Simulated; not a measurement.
# Sr2Cu3Cl2O4, PBE +U: a self-consistent calculation at fixed positions

Program: an electronic-structure code (development build), plane waves with its own PAW datasets. The cell matches entry 2002173 of the Crystallography Open Database, at 0.965 times its volume per atom.

## Input

Lengths are in Å, energies in eV and positions fractional. Keys for the starting density, mixing and convergence are left out.

```yaml
crystal:
  lattice:
    - [-2.69851253, 2.69851253, 6.22060991]
    - [2.69851253, -2.69851253, 6.22060991]
    - [2.69851253, 2.69851253, -6.22060991]
  atoms:
    - { symbol: Sr, position: [0.362, 0.362, 0.0] }
    - { symbol: Sr, position: [0.638, 0.638, 0.0] }
    - { symbol: Cu, position: [0.5, 0.0, 0.5], spin: 1.0 }
    - { symbol: Cu, position: [0.0, 0.5, 0.5], spin: -1.0 }
    - { symbol: Cu, position: [0.0, 0.0, 0.0], spin: 1.0 }
    - { symbol: Cl, position: [0.75, 0.25, 0.5] }
    - { symbol: Cl, position: [0.25, 0.75, 0.5] }
    - { symbol: O, position: [0.25, 0.25, 0.5] }
    - { symbol: O, position: [0.25, 0.75, 0.0] }
    - { symbol: O, position: [0.75, 0.75, 0.5] }
    - { symbol: O, position: [0.75, 0.25, 0.0] }
kpoints:
  mp_grid: { grid: [4, 4, 5], shift: [0.5, 0.5, 0.5] }
magnetization:
  spin_polarized: true
scf:
  occupations: { method: cold, width: 0.017 }
hamiltonian:
  pseudopotentials: { kind: paw }
  xc: pbe
  hubbard:
    projectors: all-electron-ortho-atomic
    sites: [{ species: Cu, l: d, u_eff: 5.03 }]
basis:
  ecutwfc: 420
```

## Result

- Free energy: -31396.4339 eV per cell, -2854.2213 eV per atom (its zero depends on the PAW datasets)
- Energy extrapolated to zero smearing: -31396.4339 eV per cell
- Valence electrons: 115
- k-points at the start of the run: 40
- Spin: collinear
- Total spin moment of the cell: about 1.0 μB

Electrons near each atom are the smooth valence density's integral over a sphere (radii in Å: Sr 1.40, Cu 1.40, Cl 1.28, O 0.95). The spheres may overlap, only waves up to 11 Å⁻¹ are summed, and the values aren't ionic charges. The spin moments are the program's own, from other spheres that don't overlap.

| Atom | Electrons | Spin moment, μB |
|---|---|---|
| Sr 1 | 8.09 | 0.01 |
| Sr 2 | 8.09 | 0.01 |
| Cu 3 | 19.38 | 0.52 |
| Cu 4 | 19.38 | -0.53 |
| Cu 5 | 19.41 | 0.63 |
| Cl 6 | 6.25 | 0.00 |
| Cl 7 | 6.25 | 0.00 |
| O 8 | 5.72 | 0.08 |
| O 9 | 5.72 | 0.08 |
| O 10 | 5.72 | 0.08 |
| O 11 | 5.72 | 0.08 |

Long-wave Fourier components of the smooth valence density, as its integral over the cell times exp(-iG·r), in electrons:

| h k l | d, Å | Re | Im |
|---|---|---|---|
| 1 1 -1 | 6.221 | 61.0 | 0.00 |
| 0 1 0 | 4.951 | 7.67 | 0.00 |
| 0 1 -1 | 4.951 | 7.68 | 0.00 |
| 1 0 0 | 4.951 | 7.68 | 0.00 |
| 1 0 -1 | 4.951 | 7.67 | 0.00 |
| 1 -1 0 | 3.816 | -13.3 | 0.00 |
| 0 0 1 | 3.816 | -13.3 | 0.00 |
| 1 2 -1 | 3.288 | 23.8 | 0.00 |
| 1 2 -2 | 3.288 | 23.8 | 0.00 |
| 2 1 -2 | 3.288 | 23.8 | 0.00 |
| 2 1 -1 | 3.288 | 23.8 | 0.00 |
| 0 2 -1 | 3.253 | -8.62 | 0.00 |
| 1 1 0 | 3.253 | -8.62 | 0.00 |
| 1 1 -2 | 3.253 | -8.62 | 0.00 |

This state isn't known to be the ground state.
